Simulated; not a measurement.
# SF2, r2SCAN50: a self-consistent calculation at fixed positions

Program: an electronic-structure code (development build), plane waves with its own PAW datasets. The system is an isolated atom, molecule or cluster in a periodic box.

## Input

Lengths are in Å, energies in eV and positions fractional. Keys for the starting density, mixing and convergence are left out.

```yaml
crystal:
  lattice:
    - [11.622709, 0.0, 0.0]
    - [0.0, 11.129436, 0.0]
    - [0.0, 0.0, 11.222763]
  atoms:
    - { symbol: S, position: [0.459561181, 0.439316897, 0.483851734] }
    - { symbol: F, position: [0.579327918, 0.476065391, 0.435663605] }
    - { symbol: F, position: [0.420672082, 0.560683103, 0.564336395] }
kpoints:
  mp_grid: { grid: [1, 1, 1], shift: [0, 0, 0] }
magnetization:
  spin_polarized: false
scf:
  occupations: { method: fermi_dirac }
hamiltonian:
  pseudopotentials: { kind: paw }
  xc: r2scan50
basis:
  ecutwfc: 500
```

## Result

- Free energy: -2520.2156 eV per cell, -840.0719 eV per atom (its zero depends on the PAW datasets)
- Valence electrons: 20
- k-points at the start of the run: 1
- Spin: not polarised

Electrons near each atom are the smooth valence density's integral over a sphere (radii in Å: S 1.32, F 0.96). The spheres may overlap, only waves up to 11 Å⁻¹ are summed, and the values aren't ionic charges.

| Atom | Electrons |
|---|---|
| S 1 | 6.36 |
| F 2 | 6.87 |
| F 3 | 6.75 |

Long-wave Fourier components of the smooth valence density, as its integral over the cell times exp(-iG·r), in electrons:

| h k l | d, Å | Re | Im |
|---|---|---|---|
| 1 0 0 | 11.623 | -17.5 | -1.41 |
| 0 0 1 | 11.223 | -18.2 | -0.51 |
| 0 1 0 | 11.129 | -18.4 | -0.44 |
| 1 0 1 | 8.073 | 18.3 | 1.75 |
| 1 0 -1 | 8.073 | 13.5 | 0.85 |
| 1 1 0 | 8.038 | 17.3 | 1.53 |
| 1 -1 0 | 8.038 | 14.8 | 0.54 |
| 0 1 1 | 7.902 | 15.1 | 1.09 |
| 0 1 -1 | 7.902 | 18.2 | -0.17 |
| 1 1 1 | 6.535 | -16.6 | -1.68 |
| 1 1 -1 | 6.535 | -14.8 | -1.25 |
| 1 -1 1 | 6.535 | -17.1 | -1.35 |
| 1 -1 -1 | 6.535 | -9.87 | 0.45 |
| 2 0 0 | 5.811 | 11.1 | 2.31 |

This state isn't known to be the ground state.
